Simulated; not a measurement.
# Tm4Ni4Ga4, PBE: a self-consistent calculation at fixed positions

Program: an electronic-structure code (development build), plane waves with its own PAW datasets. The cell is a known structure type with other elements put in, then strained and with its atoms displaced. It was generated, and needn't be a real material.

## Input

Lengths are in Å, energies in eV and positions fractional. Keys for the starting density, mixing and convergence are left out.

```yaml
crystal:
  lattice:
    - [6.953787, -0.17268, -0.096689]
    - [-0.108385, 4.216263, -0.000567]
    - [-0.103886, -0.00097, 7.139515]
  atoms:
    - { symbol: Tm, position: [0.988918, 0.222433, 0.176675] }
    - { symbol: Tm, position: [0.460071, 0.740968, 0.731576] }
    - { symbol: Tm, position: [0.51767, 0.225512, 0.31316] }
    - { symbol: Tm, position: [0.966379, 0.700928, 0.814194] }
    - { symbol: Ni, position: [0.764679, 0.259477, 0.567636] }
    - { symbol: Ni, position: [0.678402, 0.746722, 0.080593] }
    - { symbol: Ni, position: [0.327086, 0.220347, 0.897369] }
    - { symbol: Ni, position: [0.240188, 0.704746, 0.437066] }
    - { symbol: Ga, position: [0.204042, 0.274059, 0.553134] }
    - { symbol: Ga, position: [0.323947, 0.792359, 0.073277] }
    - { symbol: Ga, position: [0.682917, 0.252867, 0.936799] }
    - { symbol: Ga, position: [0.833865, 0.786093, 0.428002] }
kpoints:
  mp_grid: { grid: [3, 4, 3], shift: [0.5, 0.0, 0.0] }
magnetization:
  spin_polarized: false
scf:
  occupations: { method: fermi_dirac }
  lower_state_search: "off"
hamiltonian:
  pseudopotentials: { kind: paw }
  xc: pbe
basis:
  ecutwfc: 420
```

## Result

- Free energy: -90140.0477 eV per cell, -7511.6706 eV per atom (its zero depends on the PAW datasets)
- Energy extrapolated to zero smearing: -90139.3062 eV per cell
- Valence electrons: 216
- k-points at the start of the run: 19
- Spin: not polarised

Electrons near each atom are the smooth valence density's integral over a sphere (radii in Å: Tm 1.40, Ni 1.38, Ga 1.40). The spheres may overlap, only waves up to 11 Å⁻¹ are summed, and the values aren't ionic charges.

| Atom | Electrons |
|---|---|
| Tm 1 | 20.99 |
| Tm 2 | 21.19 |
| Tm 3 | 21.06 |
| Tm 4 | 20.94 |
| Ni 5 | 17.73 |
| Ni 6 | 17.85 |
| Ni 7 | 17.90 |
| Ni 8 | 17.98 |
| Ga 9 | 12.60 |
| Ga 10 | 12.43 |
| Ga 11 | 12.44 |
| Ga 12 | 12.26 |

Long-wave Fourier components of the smooth valence density, as its integral over the cell times exp(-iG·r), in electrons:

| h k l | d, Å | Re | Im |
|---|---|---|---|
| 0 0 1 | 7.137 | 4.04 | 2.45 |
| 1 0 0 | 6.945 | -13.3 | 2.32 |
| 1 0 -1 | 5.050 | -11.8 | 8.05 |
| 1 0 1 | 4.908 | 1.08 | 2.72 |
| 0 1 0 | 4.212 | 0.02 | -1.26 |
| 1 -1 0 | 3.685 | -12.3 | 0.02 |
| 0 1 -1 | 3.630 | 27.2 | 15.9 |
| 0 1 1 | 3.626 | -14.1 | -5.50 |
| 0 0 2 | 3.569 | 7.53 | 9.03 |
| 1 1 0 | 3.523 | 0.77 | 2.14 |
| 2 0 0 | 3.473 | -7.68 | 19.1 |
| 1 -1 -1 | 3.293 | 7.31 | -0.84 |
| 1 -1 1 | 3.256 | 23.4 | -6.08 |
| 1 0 -2 | 3.212 | -12.5 | 9.36 |

This state isn't known to be the ground state.
